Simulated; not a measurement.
# Tm2Rh2, a composed functional: a self-consistent calculation at fixed positions

Program: an electronic-structure code (development build), plane waves with its own PAW datasets. The cell is a known structure type with other elements put in, at an estimated volume. It was generated, and needn't be a real material.

## Input

Lengths are in Å, energies in eV and positions fractional. Keys for the starting density, mixing and convergence are left out.

```yaml
crystal:
  lattice:
    - [4.00219282, 0.0, 0.0]
    - [2.00109641, -5.07737211, 0.0]
    - [0.0, 0.0, -3.87581851]
  atoms:
    - { symbol: Tm, position: [0.138, 0.724, 0.75] }
    - { symbol: Tm, position: [0.862, 0.276, 0.25] }
    - { symbol: Rh, position: [0.417, 0.166, 0.75] }
    - { symbol: Rh, position: [0.583, 0.834, 0.25] }
kpoints:
  mp_grid: { grid: [5, 4, 5], shift: [0.5, 0.0, 0.5] }
magnetization:
  spin_polarized: false
scf:
  occupations: { method: fermi_dirac, width: 0.1471 }
  lower_state_search: "off"
hamiltonian:
  pseudopotentials: { kind: paw }
  xc:
    exchange: { pbe: { weight: 1.0, kappa: 1.291, mu: 0.195 } }
    correlation: lyp
basis:
  ecutwfc: 420
```

## Result

- Free energy: -38527.9229 eV per cell, -9631.9807 eV per atom (its zero depends on the PAW datasets)
- Energy extrapolated to zero smearing: -38527.2508 eV per cell
- Valence electrons: 80
- k-points at the start of the run: 33
- Spin: not polarised

Electrons near each atom are the smooth valence density's integral over a sphere (radii in Å: Tm 1.40, Rh 1.40). The spheres may overlap, only waves up to 11 Å⁻¹ are summed, and the values aren't ionic charges.

| Atom | Electrons |
|---|---|
| Tm 1 | 21.05 |
| Tm 2 | 21.05 |
| Rh 3 | 16.45 |
| Rh 4 | 16.45 |

Long-wave Fourier components of the smooth valence density, as the integral over the cell of the density times exp(-iG·r), in electrons:

| h k l | d, Å | Re | Im |
|---|---|---|---|
| 0 1 0 | 5.077 | 8.08 | 0.00 |
| 1 0 0 | 3.723 | 1.03 | 0.00 |
| 1 1 0 | 3.723 | 1.03 | 0.00 |
| 0 1 1 | 3.081 | -12.6 | 0.00 |
| 0 1 -1 | 3.081 | 12.6 | 0.00 |
| 1 0 1 | 2.685 | 32.1 | 0.00 |
| 1 0 -1 | 2.685 | -32.1 | 0.00 |
| 1 1 1 | 2.685 | -32.1 | 0.00 |
| 1 1 -1 | 2.685 | 32.1 | 0.00 |
| 1 2 0 | 2.584 | -24.7 | 0.00 |
| 1 -1 0 | 2.584 | -24.7 | 0.00 |
| 0 2 0 | 2.539 | -35.9 | 0.00 |
| 1 2 1 | 2.150 | -27.6 | 0.00 |
| 1 2 -1 | 2.150 | 27.6 | 0.00 |

This state isn't known to be the ground state. Spin polarisation was switched off, and a magnetic state may lie much lower.
